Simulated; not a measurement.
# AsBO4, PBE: a self-consistent calculation at fixed positions

Program: an electronic-structure code (development build), plane waves with its own PAW datasets. The cell matches entry 1010300 of the Crystallography Open Database, at 1.046 times its volume per atom.

## Input

Lengths are in Å, energies in eV and positions fractional. Keys for the starting density, mixing and convergence are left out.

```yaml
crystal:
  lattice:
    - [0.0, 4.525434, 0.0]
    - [4.525434, 0.0, 0.0]
    - [2.262717, 2.262717, -3.4494]
  atoms:
    - { symbol: As, position: [0.0, 0.0, 0.0] }
    - { symbol: B, position: [0.75, 0.25, 0.5] }
    - { symbol: O, position: [0.4, 0.3, 0.72] }
    - { symbol: O, position: [0.7, 0.12, 0.28] }
    - { symbol: O, position: [0.88, 0.98, 0.72] }
    - { symbol: O, position: [0.02, 0.6, 0.28] }
kpoints:
  mp_grid: { grid: [5, 5, 5], shift: [0.0, 0.0, 0.5] }
magnetization:
  spin_polarized: false
scf:
  occupations: { method: fermi_dirac, width: 0.0144 }
  lower_state_search: "off"
hamiltonian:
  pseudopotentials: { kind: paw }
  xc: pbe
basis:
  ecutwfc: 420
```

## Result

- Free energy: -7281.7276 eV per cell, -1213.6213 eV per atom (its zero depends on the PAW datasets)
- Energy extrapolated to zero smearing: -7281.7276 eV per cell
- Valence electrons: 42
- k-points at the start of the run: 21
- Spin: not polarised

Electrons near each atom are the smooth valence density's integral over a sphere (radii in Å: As 1.40, B 1.15, O 0.95). The spheres may overlap, only waves up to 11 Å⁻¹ are summed, and the values aren't ionic charges.

| Atom | Electrons |
|---|---|
| As 1 | 16.78 |
| B 2 | 4.50 |
| O 3 | 5.89 |
| O 4 | 5.89 |
| O 5 | 5.89 |
| O 6 | 5.89 |

Long-wave Fourier components of the smooth valence density, as its integral over the cell times exp(-iG·r), in electrons:

| h k l | d, Å | Re | Im |
|---|---|---|---|
| 0 1 0 | 3.784 | 14.0 | -6.11 |
| 0 1 1 | 3.784 | 14.0 | 6.11 |
| 1 0 0 | 3.784 | 14.0 | 6.11 |
| 1 0 1 | 3.784 | 14.0 | -6.11 |
| 0 0 1 | 3.449 | 5.59 | 0.00 |
| 1 1 1 | 3.200 | 8.31 | 0.00 |
| 1 -1 0 | 3.200 | 8.31 | 0.00 |
| 1 1 0 | 2.346 | 9.02 | 12.3 |
| 1 1 2 | 2.346 | 9.02 | -12.3 |
| 1 -1 1 | 2.346 | 9.02 | 12.3 |
| 1 -1 -1 | 2.346 | 9.02 | -12.3 |
| 0 2 1 | 2.263 | -1.31 | 0.00 |
| 2 0 1 | 2.263 | -1.31 | 0.00 |
| 0 1 2 | 2.050 | 4.71 | 1.42 |

This state isn't known to be the ground state.
